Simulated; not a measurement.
# P6KRb2Pb, Hartree-Fock: a self-consistent calculation at fixed positions

Program: an electronic-structure code (development build), plane waves with its own PAW datasets. The cell is a known structure type with other elements put in, at an estimated volume. It was generated, and needn't be a real material.

## Input

Lengths are in Å, energies in eV and positions fractional. Keys for the starting density, mixing and convergence are left out.

```yaml
crystal:
  lattice:
    - [0.0, 5.017617, 5.017617]
    - [5.017617, 0.0, 5.017617]
    - [5.017617, 5.017617, 0.0]
  atoms:
    - { symbol: P, position: [0.765, 0.235, 0.235] }
    - { symbol: P, position: [0.235, 0.765, 0.235] }
    - { symbol: P, position: [0.235, 0.765, 0.765] }
    - { symbol: P, position: [0.765, 0.235, 0.765] }
    - { symbol: P, position: [0.235, 0.235, 0.765] }
    - { symbol: P, position: [0.765, 0.765, 0.235] }
    - { symbol: K, position: [0.5, 0.5, 0.5] }
    - { symbol: Rb, position: [0.25, 0.25, 0.25] }
    - { symbol: Rb, position: [0.75, 0.75, 0.75] }
    - { symbol: Pb, position: [0.0, 0.0, 0.0] }
kpoints:
  mp_grid: { grid: [2, 2, 2], shift: [0, 0, 0] }
magnetization:
  spin_polarized: false
scf:
  occupations: { method: fermi_dirac }
hamiltonian:
  pseudopotentials: { kind: paw }
  xc: hf
basis:
  ecutwfc: 420
```

## Result

The hybrid ran on the mesh above. Its free energy and density were then corrected to a 3×3×3 mesh, by adding the change that a PBE run showed between the two meshes.

- Free energy: -24179.7364 eV per cell, -2417.9736 eV per atom (its zero depends on the PAW datasets)
- Valence electrons: 71
- k-points at the start of the run: 3
- Spin: not polarised

Electrons near each atom are the smooth valence density's integral over a sphere (radii in Å: P 1.39, K 1.40, Rb 1.40, Pb 1.40). The spheres may overlap, only waves up to 11 Å⁻¹ are summed, and the values aren't ionic charges.

| Atom | Electrons |
|---|---|
| P 1 | 4.21 |
| P 2 | 4.21 |
| P 3 | 4.21 |
| P 4 | 4.21 |
| P 5 | 4.21 |
| P 6 | 4.21 |
| K 7 | 8.19 |
| Rb 8 | 7.49 |
| Rb 9 | 7.49 |
| Pb 10 | 12.83 |

Long-wave Fourier components of the smooth valence density, as its integral over the cell times exp(-iG·r), in electrons:

| h k l | d, Å | Re | Im |
|---|---|---|---|
| 0 0 1 | 5.794 | 6.10 | 0.00 |
| 0 1 0 | 5.794 | 6.10 | 0.00 |
| 1 0 0 | 5.794 | 6.10 | 0.00 |
| 1 1 1 | 5.794 | 6.10 | 0.00 |
| 0 1 1 | 5.018 | 11.5 | 0.00 |
| 1 0 1 | 5.018 | 11.5 | 0.00 |
| 1 1 0 | 5.018 | 11.5 | 0.00 |
| 1 1 2 | 3.548 | 19.8 | 0.00 |
| 1 -1 0 | 3.548 | 19.8 | 0.00 |
| 0 1 -1 | 3.548 | 19.8 | 0.00 |
| 1 0 -1 | 3.548 | 19.8 | 0.00 |
| 1 2 1 | 3.548 | 19.8 | 0.00 |
| 2 1 1 | 3.548 | 19.8 | 0.00 |
| 0 2 1 | 3.026 | 2.20 | 0.00 |

This state isn't known to be the ground state.
